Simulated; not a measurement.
# BiKO6Li6, PBE: a self-consistent calculation at fixed positions

Program: an electronic-structure code (development build), plane waves with its own PAW datasets. The cell is strained, with displaced atoms. It was generated, and needn't be a real material.

## Input

Lengths are in Å, energies in eV and positions fractional. Keys for the starting density, mixing and convergence are left out.

```yaml
crystal:
  lattice:
    - [4.129378, 2.339458, 2.385262]
    - [-4.305955, 2.461516, 2.568906]
    - [0.017417, -4.842723, 2.518801]
  atoms:
    - { symbol: Bi, position: [0.000763, 0.99977, 0.999985] }
    - { symbol: K, position: [0.506495, 0.500839, 0.502809] }
    - { symbol: O, position: [0.27998, 0.909618, 0.271914] }
    - { symbol: O, position: [0.275093, 0.281174, 0.902769] }
    - { symbol: O, position: [0.900526, 0.263801, 0.275349] }
    - { symbol: O, position: [0.711964, 0.088139, 0.710634] }
    - { symbol: O, position: [0.082998, 0.720687, 0.725674] }
    - { symbol: O, position: [0.711027, 0.716872, 0.087389] }
    - { symbol: Li, position: [0.654549, 0.352192, 0.998371] }
    - { symbol: Li, position: [0.998147, 0.65378, 0.340294] }
    - { symbol: Li, position: [0.343418, 0.000395, 0.649707] }
    - { symbol: Li, position: [0.352154, 0.651993, 0.997176] }
    - { symbol: Li, position: [0.006898, 0.344951, 0.651398] }
    - { symbol: Li, position: [0.652263, 0.003391, 0.336066] }
kpoints:
  mp_grid: { grid: [4, 4, 4], shift: [0.5, 0.0, 0.0] }
magnetization:
  spin_polarized: false
scf:
  occupations: { method: fermi_dirac }
  lower_state_search: "off"
hamiltonian:
  pseudopotentials: { kind: paw }
  xc: pbe
basis:
  ecutwfc: 420
```

## Result

- Free energy: -18575.6835 eV per cell, -1326.8345 eV per atom (its zero depends on the PAW datasets)
- Energy extrapolated to zero smearing: -18575.6835 eV per cell
- Valence electrons: 78
- k-points at the start of the run: 32
- Spin: not polarised

Electrons near each atom are the smooth valence density's integral over a sphere (radii in Å: Bi 1.40, K 1.40, O 0.95, Li 1.40). The spheres may overlap, only waves up to 11 Å⁻¹ are summed, and the values aren't ionic charges.

| Atom | Electrons |
|---|---|
| Bi 1 | 13.07 |
| K 2 | 7.86 |
| O 3 | 5.69 |
| O 4 | 5.69 |
| O 5 | 5.68 |
| O 6 | 5.66 |
| O 7 | 5.67 |
| O 8 | 5.69 |
| Li 9 | 3.68 |
| Li 10 | 3.50 |
| Li 11 | 3.77 |
| Li 12 | 3.89 |
| Li 13 | 3.71 |
| Li 14 | 4.00 |

Long-wave Fourier components of the smooth valence density, as the integral over the cell of the density times exp(-iG·r), in electrons:

| h k l | d, Å | Re | Im |
|---|---|---|---|
| 0 1 0 | 5.333 | 9.59 | 0.00 |
| 0 0 1 | 5.230 | 9.47 | 0.21 |
| 1 0 0 | 5.072 | 8.47 | 0.55 |
| 0 1 -1 | 4.243 | 5.81 | 1.44 |
| 1 -1 0 | 4.213 | 6.51 | -0.04 |
| 1 0 -1 | 4.136 | 5.69 | -0.76 |
| 0 1 1 | 3.374 | 11.3 | -0.14 |
| 1 1 0 | 3.302 | 11.8 | -0.32 |
| 1 -1 -1 | 3.296 | 14.2 | -0.35 |
| 1 0 1 | 3.290 | 12.0 | -0.39 |
| 1 -1 1 | 3.267 | 14.9 | 0.64 |
| 1 1 -1 | 3.242 | 14.9 | 0.59 |
| 0 2 0 | 2.667 | 0.34 | -0.93 |
| 1 -2 0 | 2.634 | -13.0 | 0.16 |

This state isn't known to be the ground state.
